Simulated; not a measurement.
# Ru2O4N, PBE: a self-consistent calculation at fixed positions

Program: an electronic-structure code (development build), plane waves with its own PAW datasets. The cell is a crystal's, with a point defect. It was generated, and needn't be a real material.

## Input

Lengths are in Å, energies in eV and positions fractional. Keys for the starting density, mixing and convergence are left out.

```yaml
crystal:
  lattice:
    - [4.736184, 0.069506, -0.156509]
    - [0.069506, 4.761486, -0.096295]
    - [-0.108065, -0.066489, 3.327628]
  atoms:
    - { symbol: Ru, position: [0.968547, 0.986677, 0.993876] }
    - { symbol: Ru, position: [0.506769, 0.523754, 0.502469] }
    - { symbol: O, position: [0.313011, 0.306323, 0.03462] }
    - { symbol: O, position: [0.195694, 0.828244, 0.515174] }
    - { symbol: O, position: [0.702514, 0.712458, 0.040345] }
    - { symbol: O, position: [0.78931, 0.19947, 0.492195] }
    - { symbol: "N", position: [0.996367, 0.56342, 0.546791] }
kpoints:
  mp_grid: { grid: [4, 4, 5], shift: [0.5, 0.0, 0.5] }
magnetization:
  spin_polarized: false
scf:
  occupations: { method: fermi_dirac }
  lower_state_search: "off"
hamiltonian:
  pseudopotentials: { kind: paw }
  xc: pbe
basis:
  ecutwfc: 420
```

## Result

- Free energy: -14399.9125 eV per cell, -2057.1304 eV per atom (its zero depends on the PAW datasets)
- Energy extrapolated to zero smearing: -14399.8208 eV per cell
- Valence electrons: 61
- k-points at the start of the run: 40
- Spin: not polarised

Electrons near each atom are the smooth valence density's integral over a sphere (radii in Å: Ru 1.40, O 0.95, N 1.02). The spheres may overlap, only waves up to 11 Å⁻¹ are summed, and the values aren't ionic charges.

| Atom | Electrons |
|---|---|
| Ru 1 | 15.30 |
| Ru 2 | 15.23 |
| O 3 | 5.50 |
| O 4 | 5.67 |
| O 5 | 5.67 |
| O 6 | 5.60 |
| N 7 | 4.51 |

Long-wave Fourier components of the smooth valence density, as its integral over the cell times exp(-iG·r), in electrons:

| h k l | d, Å | Re | Im |
|---|---|---|---|
| 0 1 0 | 4.757 | -2.68 | 4.25 |
| 1 0 0 | 4.727 | 3.31 | 3.47 |
| 1 1 0 | 3.400 | 18.8 | 2.65 |
| 0 0 1 | 3.320 | -3.42 | -0.40 |
| 1 -1 0 | 3.308 | 19.5 | 0.08 |
| 1 0 -1 | 2.804 | 9.03 | -0.62 |
| 0 1 -1 | 2.774 | 15.3 | -1.24 |
| 0 1 1 | 2.675 | 13.2 | -1.07 |
| 1 0 1 | 2.638 | 9.57 | 2.87 |
| 1 1 -1 | 2.469 | -10.8 | 2.52 |
| 0 2 0 | 2.379 | 5.40 | -1.17 |
| 1 -1 -1 | 2.365 | 13.9 | 3.76 |
| 2 0 0 | 2.364 | 5.24 | 2.33 |
| 1 -1 1 | 2.322 | 14.8 | -0.29 |

This state isn't known to be the ground state.
